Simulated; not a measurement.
# Sm3Ge4Li4, a composed functional: a self-consistent calculation at fixed positions

Program: an electronic-structure code (development build), plane waves with its own PAW datasets. The cell is a slab in vacuum. It was generated, and needn't be a real material.

## Input

Lengths are in Å, energies in eV and positions fractional. Keys for the starting density, mixing and convergence are left out.

```yaml
crystal:
  lattice:
    - [14.601155, 0.0, 0.0]
    - [-0.075694, -6.798112, 0.0]
    - [0.0, 0.0, 17.16202549]
  atoms:
    - { symbol: Sm, position: [0.74482, 0.252891, 0.50472047] }
    - { symbol: Sm, position: [0.623323, 0.764334, 0.49933304] }
    - { symbol: Sm, position: [0.877858, 0.753025, 0.50461841] }
    - { symbol: Ge, position: [0.250402, 0.438921, 0.49527954] }
    - { symbol: Ge, position: [0.251451, 0.065216, 0.49667239] }
    - { symbol: Ge, position: [0.960364, 0.262891, 0.49865746] }
    - { symbol: Ge, position: [0.535594, 0.246023, 0.50231711] }
    - { symbol: Li, position: [0.08585, 0.552342, 0.50357772] }
    - { symbol: Li, position: [0.087007, 0.949423, 0.50075249] }
    - { symbol: Li, position: [0.418793, 0.938744, 0.49923602] }
    - { symbol: Li, position: [0.413725, 0.551296, 0.49898878] }
kpoints:
  mp_grid: { grid: [2, 3, 1], shift: [0.5, 0.5, 0.0] }
magnetization:
  spin_polarized: false
scf:
  occupations: { method: fermi_dirac }
  lower_state_search: "off"
hamiltonian:
  pseudopotentials: { kind: paw }
  xc:
    exchange: { pbe: { weight: 1.0, kappa: 1.105, mu: 0.2185 } }
    correlation: { pbe: { weight: 1.0, beta: 0.0805 } }
efield:
  axis: 3
  dipole_correction: true
  amplitude: -0.174
basis:
  ecutwfc: 420
```

## Result

- Free energy: -42703.8873 eV per cell, -3882.1716 eV per atom (its zero depends on the PAW datasets)
- Energy extrapolated to zero smearing: -42702.4555 eV per cell
- Valence electrons: 116
- k-points at the start of the run: 3
- Spin: not polarised

Electrons near each atom are the smooth valence density's integral over a sphere (radii in Å: Sm 1.40, Ge 1.40, Li 1.40). The spheres may overlap, only waves up to 11 Å⁻¹ are summed, and the values aren't ionic charges.

| Atom | Electrons |
|---|---|
| Sm 1 | 13.65 |
| Sm 2 | 13.63 |
| Sm 3 | 13.63 |
| Ge 4 | 12.66 |
| Ge 5 | 12.65 |
| Ge 6 | 12.59 |
| Ge 7 | 12.62 |
| Li 8 | 2.58 |
| Li 9 | 2.53 |
| Li 10 | 2.57 |
| Li 11 | 2.56 |

Long-wave Fourier components of the smooth valence density, as its integral over the cell times exp(-iG·r), in electrons:

| h k l | d, Å | Re | Im |
|---|---|---|---|
| 0 0 1 | 17.162 | -114 | 0.40 |
| 1 0 0 | 14.600 | -0.72 | 9.74 |
| 1 0 1 | 11.120 | -0.69 | -9.28 |
| 1 0 -1 | 11.120 | 2.11 | -9.52 |
| 0 0 2 | 8.581 | 107 | -0.66 |
| 1 0 2 | 7.398 | 1.96 | 8.26 |
| 1 0 -2 | 7.398 | -3.32 | 8.71 |
| 2 0 0 | 7.300 | -10.8 | -0.10 |
| 0 1 0 | 6.798 | 0.33 | -19.3 |
| 2 0 1 | 6.718 | 10.5 | 0.46 |
| 2 0 -1 | 6.718 | 10.8 | -0.25 |
| 0 1 1 | 6.320 | -0.45 | 19.1 |
| 0 1 -1 | 6.320 | -0.21 | 18.9 |
| 1 -1 0 | 6.189 | 5.22 | 0.23 |

This state isn't known to be the ground state.
